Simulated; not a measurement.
# ScO2Li, a composed functional: a self-consistent calculation at fixed positions

Program: an electronic-structure code (development build), plane waves with its own PAW datasets. The cell is a known structure type with other elements put in, at an estimated volume. It was generated, and needn't be a real material.

## Input

Lengths are in Å, energies in eV and positions fractional. Keys for the starting density, mixing and convergence are left out.

```yaml
crystal:
  lattice:
    - [2.972029, 0.0, 0.0]
    - [-1.486015, 2.573859, 0.0]
    - [-1.486015, 0.857953, 5.158308]
  atoms:
    - { symbol: Sc, position: [0.5, 0.5, 0.5] }
    - { symbol: O, position: [0.2418, 0.7582, 0.7254] }
    - { symbol: O, position: [0.7582, 0.2418, 0.2746] }
    - { symbol: Li, position: [0.0, 0.0, 0.0] }
kpoints:
  mp_grid: { grid: [5, 5, 2], shift: [0, 0, 0] }
magnetization:
  spin_polarized: false
scf:
  occupations: { method: fermi_dirac }
hamiltonian:
  pseudopotentials: { kind: paw }
  xc:
    exchange: pbe
    correlation: pbe
    exx: { coeff: 0.188, omega: 0.138 }
basis:
  ecutwfc: 420
```

## Result

The hybrid ran on the mesh above. Its free energy and density were then corrected to a 7×7×4 mesh, by adding the change that a PBE run showed between the two meshes.

- Free energy: -3482.1417 eV per cell, -870.5354 eV per atom (its zero depends on the PAW datasets)
- Valence electrons: 26
- k-points at the start of the run: 18
- Spin: not polarised

Electrons near each atom are the smooth valence density's integral over a sphere (radii in Å: Sc 1.40, O 0.95, Li 1.40). The spheres may overlap, only waves up to 11 Å⁻¹ are summed, and the values aren't ionic charges.

| Atom | Electrons |
|---|---|
| Sc 1 | 10.40 |
| O 2 | 5.79 |
| O 3 | 5.79 |
| Li 4 | 2.96 |

Long-wave Fourier components of the smooth valence density, as the integral over the cell of the density times exp(-iG·r), in electrons:

| h k l | d, Å | Re | Im |
|---|---|---|---|
| 0 0 1 | 5.158 | -8.03 | 0.00 |
| 0 0 2 | 2.579 | -0.54 | 0.00 |
| 1 -1 -1 | 2.539 | -3.27 | 0.00 |
| 0 1 0 | 2.539 | -3.27 | 0.00 |
| 1 0 0 | 2.539 | -3.27 | 0.00 |
| 1 0 -1 | 2.442 | -0.85 | 0.00 |
| 1 -1 0 | 2.442 | -0.85 | 0.00 |
| 0 1 1 | 2.442 | -0.85 | 0.00 |
| 0 1 -1 | 2.143 | 12.6 | 0.00 |
| 1 0 1 | 2.143 | 12.6 | 0.00 |
| 1 -1 -2 | 2.143 | 12.6 | 0.00 |
| 0 1 2 | 1.979 | -0.95 | 0.00 |
| 1 0 -2 | 1.979 | -0.95 | 0.00 |
| 1 -1 1 | 1.979 | -0.95 | 0.00 |

This state isn't known to be the ground state.
